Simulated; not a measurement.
# GdBi2O4I, r2SCAN: a self-consistent calculation at fixed positions

Program: an electronic-structure code (development build), plane waves with its own PAW datasets. The cell is strained, with displaced atoms. It was generated, and needn't be a real material.

## Input

Lengths are in Å, energies in eV and positions fractional. Keys for the starting density, mixing and convergence are left out.

```yaml
crystal:
  lattice:
    - [3.934176, -0.034685, 0.009398]
    - [-0.034685, 3.948619, -0.010488]
    - [0.022929, -0.025589, 9.437676]
  atoms:
    - { symbol: Gd, position: [0.972199, 0.009548, 0.000815] }
    - { symbol: Bi, position: [0.507159, 0.555101, 0.764958] }
    - { symbol: Bi, position: [0.534279, 0.452037, 0.261243] }
    - { symbol: O, position: [0.541915, 0.979993, 0.818364] }
    - { symbol: O, position: [0.942122, 0.518375, 0.874053] }
    - { symbol: O, position: [0.489622, 0.992364, 0.133771] }
    - { symbol: O, position: [0.980697, 0.482575, 0.139369] }
    - { symbol: I, position: [0.032479, 0.971789, 0.500251] }
kpoints:
  mp_grid: { grid: [5, 5, 2], shift: [0.0, 0.0, 0.5] }
magnetization:
  spin_polarized: false
scf:
  occupations: { method: fermi_dirac }
  lower_state_search: standard
hamiltonian:
  pseudopotentials: { kind: paw }
  xc: r2scan
basis:
  ecutwfc: 500
```

## Result

- Free energy: -43964.9769 eV per cell, -5495.6221 eV per atom (its zero depends on the PAW datasets)
- Energy extrapolated to zero smearing: -43964.8973 eV per cell
- Valence electrons: 89
- k-points at the start of the run: 25
- Spin: not polarised

Electrons near each atom are the smooth valence density's integral over a sphere (radii in Å: Gd 1.40, Bi 1.40, O 0.95, I 1.40). The spheres may overlap, only waves up to 11 Å⁻¹ are summed, and the values aren't ionic charges.

| Atom | Electrons |
|---|---|
| Gd 1 | 15.90 |
| Bi 2 | 13.50 |
| Bi 3 | 12.69 |
| O 4 | 5.97 |
| O 5 | 5.81 |
| O 6 | 5.72 |
| O 7 | 5.74 |
| I 8 | 15.14 |

Long-wave Fourier components of the smooth valence density, as its integral over the cell times exp(-iG·r), in electrons:

| h k l | d, Å | Re | Im |
|---|---|---|---|
| 0 0 1 | 9.438 | 15.2 | 0.56 |
| 0 0 2 | 4.719 | 0.47 | 2.17 |
| 0 1 0 | 3.948 | 6.16 | 2.71 |
| 1 0 0 | 3.934 | 4.95 | 5.69 |
| 0 1 -1 | 3.649 | 6.18 | -2.96 |
| 1 0 1 | 3.637 | 0.80 | 4.93 |
| 0 1 1 | 3.635 | -7.85 | -0.66 |
| 1 0 -1 | 3.625 | 2.12 | 7.89 |
| 0 0 3 | 3.146 | -15.9 | -3.18 |
| 0 1 -2 | 3.036 | 34.4 | 4.33 |
| 1 0 2 | 3.029 | 35.8 | -4.66 |
| 0 1 2 | 3.020 | 31.3 | -3.11 |
| 1 0 -2 | 3.014 | 40.9 | -1.31 |
| 1 -1 0 | 2.811 | 15.2 | -3.16 |

This state isn't known to be the ground state.
